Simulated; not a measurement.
# LaO5N3, PBE: a self-consistent calculation at fixed positions

Program: an electronic-structure code (development build), plane waves with its own PAW datasets. The cell is a crystal's, with a point defect. It was generated, and needn't be a real material.

## Input

Lengths are in Å, energies in eV and positions fractional. Keys for the starting density, mixing and convergence are left out.

```yaml
crystal:
  lattice:
    - [5.124239, 3.064178, 1.5192]
    - [-5.083572, 3.079857, 1.325759]
    - [0.033912, -6.1172, 1.3622]
  atoms:
    - { symbol: La, position: [0.285791, 0.284827, 0.308368] }
    - { symbol: O, position: [0.566808, 0.150106, 0.164978] }
    - { symbol: O, position: [0.152876, 0.540694, 0.16676] }
    - { symbol: O, position: [0.170468, 0.161604, 0.580385] }
    - { symbol: O, position: [0.6023, 0.823314, 0.838985] }
    - { symbol: O, position: [0.867701, 0.857394, 0.588848] }
    - { symbol: "N", position: [0.434777, 0.897333, 0.919844] }
    - { symbol: "N", position: [0.916019, 0.420757, 0.900866] }
    - { symbol: "N", position: [0.846551, 0.870552, 0.400749] }
kpoints:
  mp_grid: { grid: [5, 5, 5], shift: [0.0, 0.5, 0.5] }
magnetization:
  spin_polarized: false
scf:
  occupations: { method: fermi_dirac }
  lower_state_search: "off"
hamiltonian:
  pseudopotentials: { kind: paw }
  xc: pbe
basis:
  ecutwfc: 420
```

## Result

- Free energy: -10231.4076 eV per cell, -1136.8231 eV per atom (its zero depends on the PAW datasets)
- Energy extrapolated to zero smearing: -10231.2898 eV per cell
- Valence electrons: 56
- k-points at the start of the run: 63
- Spin: not polarised

Electrons near each atom are the smooth valence density's integral over a sphere (radii in Å: La 1.40, O 0.95, N 1.02). The spheres may overlap, only waves up to 11 Å⁻¹ are summed, and the values aren't ionic charges.

| Atom | Electrons |
|---|---|
| La 1 | 8.22 |
| O 2 | 6.29 |
| O 3 | 6.04 |
| O 4 | 5.76 |
| O 5 | 5.74 |
| O 6 | 6.14 |
| N 7 | 6.10 |
| N 8 | 5.36 |
| N 9 | 5.92 |

Long-wave Fourier components of the smooth valence density, as its integral over the cell times exp(-iG·r), in electrons:

| h k l | d, Å | Re | Im |
|---|---|---|---|
| 0 1 -1 | 5.260 | 4.64 | -4.00 |
| 1 0 -1 | 5.244 | -0.76 | 0.11 |
| 1 -1 0 | 5.101 | 6.17 | 6.98 |
| 1 0 0 | 3.860 | 0.69 | -1.84 |
| 0 0 1 | 3.805 | 0.28 | -2.36 |
| 0 1 0 | 3.767 | 6.72 | -0.84 |
| 1 1 -1 | 3.122 | -16.6 | -4.67 |
| 1 -1 1 | 3.102 | -22.9 | 5.03 |
| 1 1 -2 | 3.063 | -7.92 | -1.34 |
| 1 -1 -1 | 3.001 | -16.7 | 1.22 |
| 1 -2 1 | 2.978 | -5.47 | 1.67 |
| 2 -1 -1 | 2.969 | -9.63 | 4.43 |
| 2 0 -1 | 2.693 | 10.8 | -8.18 |
| 0 1 -2 | 2.673 | 8.87 | 2.77 |

This state isn't known to be the ground state.
